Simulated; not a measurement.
# GeAg2S4Ba, a composed functional: a self-consistent calculation at fixed positions

Program: an electronic-structure code (development build), plane waves with its own PAW datasets. The cell is a known structure type with other elements put in, at an estimated volume, with no exact symmetry. It was generated, and needn't be a real material.

## Input

Lengths are in Å, energies in eV and positions fractional. Keys for the starting density, mixing and convergence are left out.

```yaml
crystal:
  lattice:
    - [-3.539583, 3.31314099, 3.87762805]
    - [3.43749545, -3.4184925, 3.88040829]
    - [3.48163571, 3.36054521, -3.96735476]
  atoms:
    - { symbol: Ge, position: [0.474807, 0.51686, 0.000865] }
    - { symbol: Ag, position: [0.73491, 0.256753, 0.536849] }
    - { symbol: Ag, position: [0.257685, 0.719689, 0.490372] }
    - { symbol: S, position: [0.520086, 0.519779, 0.343071] }
    - { symbol: S, position: [0.508789, 0.883245, 0.036856] }
    - { symbol: S, position: [0.170701, 0.175244, 0.661631] }
    - { symbol: S, position: [0.852746, 0.456996, 0.003818] }
    - { symbol: Ba, position: [0.022264, 0.013876, 0.029751] }
kpoints:
  mp_grid: { grid: [4, 4, 4], shift: [0.0, 0.0, 0.5] }
magnetization:
  spin_polarized: false
scf:
  occupations: { method: fermi_dirac, width: 0.018 }
  lower_state_search: "off"
hamiltonian:
  pseudopotentials: { kind: paw }
  xc: { exchange: { b88: 0.87, slater: 0.13 }, correlation: pbesol }
basis:
  ecutwfc: 420
```

## Result

- Free energy: -29037.9895 eV per cell, -3629.7487 eV per atom (its zero depends on the PAW datasets)
- Energy extrapolated to zero smearing: -29037.9895 eV per cell
- Valence electrons: 86
- k-points at the start of the run: 32
- Spin: not polarised

Electrons near each atom are the smooth valence density's integral over a sphere (radii in Å: Ge 1.40, Ag 1.40, S 1.32, Ba 1.40). The spheres may overlap, only waves up to 11 Å⁻¹ are summed, and the values aren't ionic charges.

| Atom | Electrons |
|---|---|
| Ge 1 | 13.88 |
| Ag 2 | 18.10 |
| Ag 3 | 18.03 |
| S 4 | 5.62 |
| S 5 | 5.45 |
| S 6 | 5.60 |
| S 7 | 5.42 |
| Ba 8 | 7.36 |

Long-wave Fourier components of the smooth valence density, as the integral over the cell of the density times exp(-iG·r), in electrons:

| h k l | d, Å | Re | Im |
|---|---|---|---|
| 1 0 -1 | 5.230 | -2.59 | -1.80 |
| 0 1 -1 | 5.127 | -10.6 | 0.38 |
| 0 1 0 | 5.096 | -12.6 | -1.30 |
| 1 0 0 | 4.990 | -11.7 | -2.36 |
| 1 -1 0 | 4.844 | -11.6 | 4.88 |
| 0 0 1 | 4.760 | -9.73 | 0.45 |
| 1 1 -1 | 3.877 | -19.1 | -4.34 |
| 1 -1 -1 | 3.458 | 31.6 | 3.79 |
| 1 -1 1 | 3.336 | 33.0 | -1.28 |
| 1 1 -2 | 3.063 | 36.1 | 0.05 |
| 0 2 -1 | 3.029 | 37.5 | 13.2 |
| 2 0 -1 | 3.025 | 36.5 | 13.9 |
| 1 1 0 | 2.952 | 35.6 | -4.59 |
| 2 -1 -1 | 2.883 | -14.4 | -10.6 |

This state isn't known to be the ground state.
